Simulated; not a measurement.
# Ru3SiLu, PBEsol with spin-orbit coupling: a self-consistent calculation at fixed positions

Program: an electronic-structure code (development build), plane waves with its own PAW datasets. The cell is a known structure type with other elements put in, at an estimated volume. It was generated, and needn't be a real material.

## Input

Lengths are in Å, energies in eV and positions fractional. Keys for the starting density, mixing and convergence are left out.

```yaml
crystal:
  lattice:
    - [4.388287, 0.0, 0.0]
    - [0.0, 4.388287, 0.0]
    - [0.0, 0.0, 4.388287]
  atoms:
    - { symbol: Ru, position: [0.0, 0.5, 0.5], spin: 2, spin_axis: [0.0, 0.0, 1.0] }
    - { symbol: Ru, position: [0.5, 0.0, 0.5], spin: 2, spin_axis: [0.0, 0.0, 1.0] }
    - { symbol: Ru, position: [0.5, 0.5, 0.0], spin: 2, spin_axis: [0.0, 0.0, 1.0] }
    - { symbol: Si, position: [0.5, 0.5, 0.5] }
    - { symbol: Lu, position: [0.0, 0.0, 0.0] }
kpoints:
  mp_grid: { grid: [4, 4, 4], shift: [0.5, 0.5, 0.5] }
magnetization:
  noncollinear: true
  spin_orbit: true
scf:
  occupations: { method: fermi_dirac }
hamiltonian:
  pseudopotentials: { kind: paw_fr }
  xc: pbesol
basis:
  ecutwfc: 420
```

## Result

- Free energy: -32703.7988 eV per cell, -6540.7598 eV per atom (its zero depends on the PAW datasets)
- Energy extrapolated to zero smearing: -32703.7097 eV per cell
- Valence electrons: 77
- k-points at the start of the run: 6
- Spin: spinor wavefunctions, with every site's spin moment under 0.01 μB

Electrons near each atom are the smooth valence density's integral over a sphere (radii in Å: Ru 1.40, Si 1.40, Lu 1.40). The spheres may overlap, only waves up to 11 Å⁻¹ are summed, and the values aren't ionic charges.

| Atom | Electrons |
|---|---|
| Ru 1 | 15.31 |
| Ru 2 | 15.31 |
| Ru 3 | 15.31 |
| Si 4 | 5.45 |
| Lu 5 | 22.83 |

Long-wave Fourier components of the smooth valence density, as its integral over the cell times exp(-iG·r), in electrons:

| h k l | d, Å | Re | Im |
|---|---|---|---|
| 0 0 1 | 4.388 | 5.73 | 0.00 |
| 0 1 0 | 4.388 | 5.73 | 0.00 |
| 1 0 0 | 4.388 | 5.73 | 0.00 |
| 0 1 1 | 3.103 | 8.76 | 0.00 |
| 0 1 -1 | 3.103 | 8.76 | 0.00 |
| 1 0 1 | 3.103 | 8.76 | 0.00 |
| 1 0 -1 | 3.103 | 8.76 | 0.00 |
| 1 1 0 | 3.103 | 8.76 | 0.00 |
| 1 -1 0 | 3.103 | 8.76 | 0.00 |
| 1 1 1 | 2.534 | 38.9 | 0.00 |
| 1 1 -1 | 2.534 | 38.9 | 0.00 |
| 1 -1 1 | 2.534 | 38.9 | 0.00 |
| 1 -1 -1 | 2.534 | 38.9 | 0.00 |
| 0 0 2 | 2.194 | 33.9 | 0.00 |

This state isn't known to be the ground state.
